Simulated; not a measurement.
# W, a composed functional: a self-consistent calculation at fixed positions

Program: an electronic-structure code (development build), plane waves with its own PAW datasets. The cell matches entry 9006490 of the Crystallography Open Database, at 0.963 times its volume per atom.

## Input

Lengths are in Å, energies in eV and positions fractional. Keys for the starting density, mixing and convergence are left out.

```yaml
crystal:
  lattice:
    - [-1.56877199, 1.56877199, 1.56877199]
    - [1.56877199, -1.56877199, 1.56877199]
    - [1.56877199, 1.56877199, -1.56877199]
  atoms:
    - { symbol: W, position: [0.0, 0.0, 0.0] }
kpoints:
  mp_grid: { grid: [8, 8, 8], shift: [0.0, 0.0, 0.0] }
magnetization:
  spin_polarized: false
scf:
  occupations: { method: fermi_dirac }
  lower_state_search: "off"
hamiltonian:
  pseudopotentials: { kind: paw }
  xc:
    exchange: { pbe: { weight: 1.0, kappa: 0.899, mu: 0.1565 } }
    correlation: pbe
basis:
  ecutwfc: 420
```

## Result

- Free energy: -10293.6144 eV per cell, -10293.6144 eV per atom (its zero depends on the PAW datasets)
- Energy extrapolated to zero smearing: -10293.6104 eV per cell
- Valence electrons: 14
- k-points at the start of the run: 29
- Spin: not polarised

Electrons near each atom are the smooth valence density's integral over a sphere (radii in Å: W 1.40). The spheres may overlap, only waves up to 11 Å⁻¹ are summed, and the values aren't ionic charges.

| Atom | Electrons |
|---|---|
| W 1 | 12.75 |

Long-wave Fourier components of the smooth valence density, as its integral over the cell times exp(-iG·r), in electrons:

| h k l | d, Å | Re | Im |
|---|---|---|---|
| 0 0 1 | 2.219 | 4.71 | 0.00 |
| 0 1 0 | 2.219 | 4.71 | 0.00 |
| 0 1 -1 | 2.219 | 4.71 | 0.00 |
| 1 0 0 | 2.219 | 4.71 | 0.00 |
| 1 0 -1 | 2.219 | 4.71 | 0.00 |
| 1 -1 0 | 2.219 | 4.71 | 0.00 |
| 1 1 -1 | 1.569 | 2.07 | 0.00 |
| 1 -1 1 | 1.569 | 2.07 | 0.00 |
| 1 -1 -1 | 1.569 | 2.07 | 0.00 |
| 0 1 1 | 1.281 | 0.96 | 0.00 |
| 0 1 -2 | 1.281 | 0.96 | 0.00 |
| 0 2 -1 | 1.281 | 0.96 | 0.00 |
| 1 0 1 | 1.281 | 0.96 | 0.00 |
| 1 0 -2 | 1.281 | 0.96 | 0.00 |

This state isn't known to be the ground state.
